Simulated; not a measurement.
# Pb2U2, PBE +U: a self-consistent calculation at fixed positions

Program: an electronic-structure code (development build), plane waves with its own PAW datasets. The cell matches entry 2310899 of the Crystallography Open Database, at 1.017 times its volume per atom.

## Input

Lengths are in Å, energies in eV and positions fractional. Keys for the starting density, mixing and convergence are left out.

```yaml
crystal:
  lattice:
    - [-2.30267173, 2.30267173, 5.28925558]
    - [2.30267173, -2.30267173, 5.28925558]
    - [2.30267173, 2.30267173, -5.28925558]
  atoms:
    - { symbol: Pb, position: [0.5, 0.5, 0.0] }
    - { symbol: Pb, position: [0.25, 0.75, 0.5] }
    - { symbol: U, position: [0.0, 0.0, 0.0], spin: 2.0 }
    - { symbol: U, position: [0.75, 0.25, 0.5], spin: 2.0 }
kpoints:
  mp_grid: { grid: [4, 4, 6], shift: [0.5, 0.5, 0.0] }
magnetization:
  spin_polarized: true
scf:
  occupations: { method: fermi_dirac }
hamiltonian:
  pseudopotentials: { kind: paw }
  xc: pbe
  hubbard:
    projectors: all-electron-ortho-atomic
    sites: [{ species: U, l: f, u_eff: 2.89 }]
basis:
  ecutwfc: 420
```

## Result

- Free energy: -51990.4200 eV per cell, -12997.6050 eV per atom (its zero depends on the PAW datasets)
- Energy extrapolated to zero smearing: -51990.3664 eV per cell
- Valence electrons: 56
- k-points at the start of the run: 48 (the crystal's symmetry wasn't imposed)
- Spin: collinear
- Total spin moment of the cell: about 6.3 μB

Electrons near each atom are the smooth valence density's integral over a sphere (radii in Å: Pb 1.40, U 1.40). The spheres may overlap, only waves up to 11 Å⁻¹ are summed, and the values aren't ionic charges. The spin moments are the program's own, from other spheres that don't overlap.

| Atom | Electrons | Spin moment, μB |
|---|---|---|
| Pb 1 | 12.20 | -0.01 |
| Pb 2 | 12.20 | -0.01 |
| U 3 | 10.96 | 2.82 |
| U 4 | 10.96 | 2.82 |

Long-wave Fourier components of the smooth valence density, as the integral over the cell of the density times exp(-iG·r), in electrons:

| h k l | d, Å | Re | Im |
|---|---|---|---|
| 0 1 0 | 4.223 | -1.49 | 1.49 |
| 0 1 -1 | 4.223 | -1.49 | -1.49 |
| 1 0 0 | 4.223 | -1.49 | -1.49 |
| 1 0 -1 | 4.223 | -1.49 | 1.49 |
| 1 2 -2 | 2.800 | -2.10 | 2.10 |
| 1 2 -1 | 2.800 | -2.08 | -2.08 |
| 2 1 -2 | 2.800 | -2.08 | -2.08 |
| 2 1 -1 | 2.800 | -2.10 | 2.10 |
| 0 2 -1 | 2.773 | 23.3 | 0.00 |
| 1 1 0 | 2.773 | 23.3 | 0.00 |
| 1 1 -2 | 2.773 | 23.3 | 0.00 |
| 2 0 -1 | 2.773 | 23.3 | 0.00 |
| 2 2 -2 | 2.645 | 21.9 | 0.00 |
| 1 -1 1 | 2.303 | 17.1 | 0.00 |

This state isn't known to be the ground state. An open f shell has many self-consistent states, and a run often ends in a higher one.
